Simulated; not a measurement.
# Sm2Ga2Sb3Te, r2SCAN: a self-consistent calculation at fixed positions

Program: an electronic-structure code (development build), plane waves with its own PAW datasets. The cell is a crystal's, with a point defect. It was generated, and needn't be a real material.

## Input

Lengths are in Å, energies in eV and positions fractional. Keys for the starting density, mixing and convergence are left out.

```yaml
crystal:
  lattice:
    - [4.360718, -0.041504, -0.029472]
    - [2.286766, -11.329424, 0.235534]
    - [0.029631, 0.098144, -4.510099]
  atoms:
    - { symbol: Sm, position: [0.146844, 0.722314, 0.754678] }
    - { symbol: Sm, position: [0.86451, 0.278898, 0.24982] }
    - { symbol: Ga, position: [0.152506, 0.998231, 0.995229] }
    - { symbol: Ga, position: [0.848675, 0.001745, 0.509326] }
    - { symbol: Sb, position: [0.394446, 0.186829, 0.75067] }
    - { symbol: Te, position: [0.595978, 0.816083, 0.259255] }
    - { symbol: Sb, position: [0.753498, 0.498143, 0.74181] }
    - { symbol: Sb, position: [0.249849, 0.498356, 0.246126] }
kpoints:
  mp_grid: { grid: [4, 2, 4], shift: [0.5, 0.0, 0.5] }
magnetization:
  spin_polarized: false
scf:
  occupations: { method: fermi_dirac }
  lower_state_search: standard
hamiltonian:
  pseudopotentials: { kind: paw }
  xc: r2scan
basis:
  ecutwfc: 500
```

## Result

- Free energy: -50585.4029 eV per cell, -6323.1754 eV per atom (its zero depends on the PAW datasets)
- Energy extrapolated to zero smearing: -50585.2328 eV per cell
- Valence electrons: 119
- k-points at the start of the run: 16
- Spin: not polarised

Electrons near each atom are the smooth valence density's integral over a sphere (radii in Å: Sm 1.40, Ga 1.40, Sb 1.40, Te 1.40). The spheres may overlap, only waves up to 11 Å⁻¹ are summed, and the values aren't ionic charges.

| Atom | Electrons |
|---|---|
| Sm 1 | 13.64 |
| Sm 2 | 13.63 |
| Ga 3 | 11.91 |
| Ga 4 | 11.93 |
| Sb 5 | 13.17 |
| Te 6 | 14.19 |
| Sb 7 | 13.09 |
| Sb 8 | 13.10 |

Long-wave Fourier components of the smooth valence density, as its integral over the cell times exp(-iG·r), in electrons:

| h k l | d, Å | Re | Im |
|---|---|---|---|
| 0 1 0 | 11.299 | 2.87 | 0.44 |
| 0 2 0 | 5.649 | 5.93 | 1.62 |
| 0 0 1 | 4.506 | -0.62 | 0.21 |
| 1 1 0 | 4.296 | 6.89 | -1.41 |
| 1 0 0 | 4.266 | 8.03 | -0.72 |
| 0 1 -1 | 4.251 | 0.85 | -0.71 |
| 0 1 1 | 4.124 | -0.79 | 0.43 |
| 1 2 0 | 3.805 | -2.95 | 0.16 |
| 0 3 0 | 3.766 | -10.3 | -0.44 |
| 1 -1 0 | 3.742 | -1.97 | 1.33 |
| 0 2 -1 | 3.601 | -22.4 | -1.13 |
| 0 2 1 | 3.450 | 21.4 | 0.78 |
| 1 3 0 | 3.169 | 23.4 | 0.19 |
| 1 0 1 | 3.132 | 7.01 | -15.3 |

This state isn't known to be the ground state.
